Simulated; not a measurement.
# In5La, r2SCAN +U: a self-consistent calculation at fixed positions

Program: an electronic-structure code (development build), plane waves with its own PAW datasets. The cell is a known structure type with other elements put in, at an estimated volume. It was generated, and needn't be a real material.

## Input

Lengths are in Å, energies in eV and positions fractional. Keys for the starting density, mixing and convergence are left out.

```yaml
crystal:
  lattice:
    - [3.174567, 5.498506, 0.0]
    - [-3.174567, 5.498506, 0.0]
    - [0.0, 0.0, 4.943555]
  atoms:
    - { symbol: In, position: [0.3333, 0.3334, 0.0] }
    - { symbol: In, position: [0.6666, 0.6667, 0.0] }
    - { symbol: La, position: [0.0, 0.0, 0.0] }
    - { symbol: In, position: [0.5, 0.5, 0.5] }
    - { symbol: In, position: [0.5, 0.0, 0.5] }
    - { symbol: In, position: [0.0, 0.5, 0.5] }
kpoints:
  mp_grid: { grid: [4, 4, 4], shift: [0.0, 0.0, 0.0] }
magnetization:
  spin_polarized: false
scf:
  occupations: { method: fermi_dirac }
  lower_state_search: "off"
hamiltonian:
  pseudopotentials: { kind: paw }
  xc: r2scan
  hubbard:
    projectors: all-electron-ortho-atomic
    sites: [{ species: La, l: f, u_eff: 1.32 }]
basis:
  ecutwfc: 500
```

## Result

- Free energy: -34324.9463 eV per cell, -5720.8244 eV per atom (its zero depends on the PAW datasets)
- Energy extrapolated to zero smearing: -34324.8931 eV per cell
- Valence electrons: 76
- k-points at the start of the run: 21
- Spin: not polarised

Electrons near each atom are the smooth valence density's integral over a sphere (radii in Å: In 1.40, La 1.40). The spheres may overlap, only waves up to 11 Å⁻¹ are summed, and the values aren't ionic charges.

| Atom | Electrons |
|---|---|
| In 1 | 11.46 |
| In 2 | 11.46 |
| La 3 | 8.04 |
| In 4 | 11.45 |
| In 5 | 11.45 |
| In 6 | 11.45 |

Eigenvalues of the Hubbard occupation matrices (for one spin):

- La 3 4f: 0.00 0.01 0.01 0.01 0.01 0.01 0.01

Long-wave Fourier components of the smooth valence density, as its integral over the cell times exp(-iG·r), in electrons:

| h k l | d, Å | Re | Im |
|---|---|---|---|
| 0 1 0 | 5.498 | -14.0 | 0.00 |
| 1 0 0 | 5.498 | -14.0 | 0.00 |
| 1 1 0 | 5.498 | -14.0 | 0.00 |
| 0 0 1 | 4.944 | -3.27 | 0.00 |
| 1 0 1 | 3.676 | 5.21 | 0.00 |
| 1 0 -1 | 3.676 | 5.21 | 0.00 |
| 0 1 1 | 3.676 | 5.21 | 0.00 |
| 0 1 -1 | 3.676 | 5.21 | 0.00 |
| 1 1 1 | 3.676 | 5.22 | 0.00 |
| 1 1 -1 | 3.676 | 5.22 | 0.00 |
| 1 -1 0 | 3.175 | 12.0 | 0.01 |
| 2 1 0 | 3.175 | 12.0 | 0.00 |
| 1 2 0 | 3.175 | 12.0 | 0.00 |
| 0 2 0 | 2.749 | 17.2 | 0.00 |

This state isn't known to be the ground state.
